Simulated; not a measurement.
# Os4S8, LDA: a self-consistent calculation at fixed positions

Program: an electronic-structure code (development build), plane waves with its own PAW datasets. The cell is strained, with displaced atoms. It was generated, and needn't be a real material.

## Input

Lengths are in Å, energies in eV and positions fractional. Keys for the starting density, mixing and convergence are left out.

```yaml
crystal:
  lattice:
    - [5.449848, 0.009249, 0.002209]
    - [0.009249, 5.459804, -0.000583]
    - [0.002209, -0.000583, 5.441371]
  atoms:
    - { symbol: Os, position: [0.005572, 0.998866, 0.013728] }
    - { symbol: Os, position: [0.505603, 0.991993, 0.505826] }
    - { symbol: Os, position: [0.50161, 0.496494, 0.998284] }
    - { symbol: Os, position: [0.002617, 0.507317, 0.501491] }
    - { symbol: S, position: [0.38193, 0.375275, 0.400342] }
    - { symbol: S, position: [0.113152, 0.595147, 0.880453] }
    - { symbol: S, position: [0.882776, 0.112617, 0.63497] }
    - { symbol: S, position: [0.615136, 0.889739, 0.132821] }
    - { symbol: S, position: [0.617549, 0.612331, 0.615335] }
    - { symbol: S, position: [0.879518, 0.382028, 0.117038] }
    - { symbol: S, position: [0.122645, 0.878935, 0.380247] }
    - { symbol: S, position: [0.395481, 0.119547, 0.895835] }
kpoints:
  mp_grid: { grid: [4, 4, 4], shift: [0.5, 0.0, 0.5] }
magnetization:
  spin_polarized: false
scf:
  occupations: { method: fermi_dirac, width: 0.0235 }
  lower_state_search: "off"
hamiltonian:
  pseudopotentials: { kind: paw }
  xc: lda
basis:
  ecutwfc: 420
```

## Result

- Free energy: -51435.7683 eV per cell, -4286.3140 eV per atom (its zero depends on the PAW datasets)
- Energy extrapolated to zero smearing: -51435.7683 eV per cell
- Valence electrons: 112
- k-points at the start of the run: 32
- Spin: not polarised

Electrons near each atom are the smooth valence density's integral over a sphere (radii in Å: Os 1.40, S 1.32). The spheres may overlap, only waves up to 11 Å⁻¹ are summed, and the values aren't ionic charges.

| Atom | Electrons |
|---|---|
| Os 1 | 15.64 |
| Os 2 | 15.76 |
| Os 3 | 15.65 |
| Os 4 | 15.72 |
| S 5 | 5.92 |
| S 6 | 5.98 |
| S 7 | 5.86 |
| S 8 | 5.99 |
| S 9 | 6.03 |
| S 10 | 5.99 |
| S 11 | 6.02 |
| S 12 | 5.99 |

Long-wave Fourier components of the smooth valence density, as the integral over the cell of the density times exp(-iG·r), in electrons:

| h k l | d, Å | Re | Im |
|---|---|---|---|
| 0 1 0 | 5.460 | -0.20 | 0.30 |
| 1 0 0 | 5.450 | -0.33 | 0.18 |
| 0 0 1 | 5.441 | -0.10 | -0.29 |
| 1 1 0 | 3.864 | -0.50 | 0.79 |
| 0 1 -1 | 3.854 | -0.42 | -0.39 |
| 0 1 1 | 3.854 | 0.73 | -3.47 |
| 1 0 1 | 3.852 | 0.03 | -1.15 |
| 1 -1 0 | 3.851 | -0.48 | -0.15 |
| 1 0 -1 | 3.849 | 0.52 | 0.87 |
| 1 1 1 | 3.151 | 28.9 | -1.45 |
| 1 1 -1 | 3.150 | 29.8 | 0.13 |
| 1 -1 1 | 3.144 | 28.4 | -1.78 |
| 1 -1 -1 | 3.142 | 29.5 | -0.29 |
| 0 2 0 | 2.730 | 35.2 | 0.71 |

This state isn't known to be the ground state.
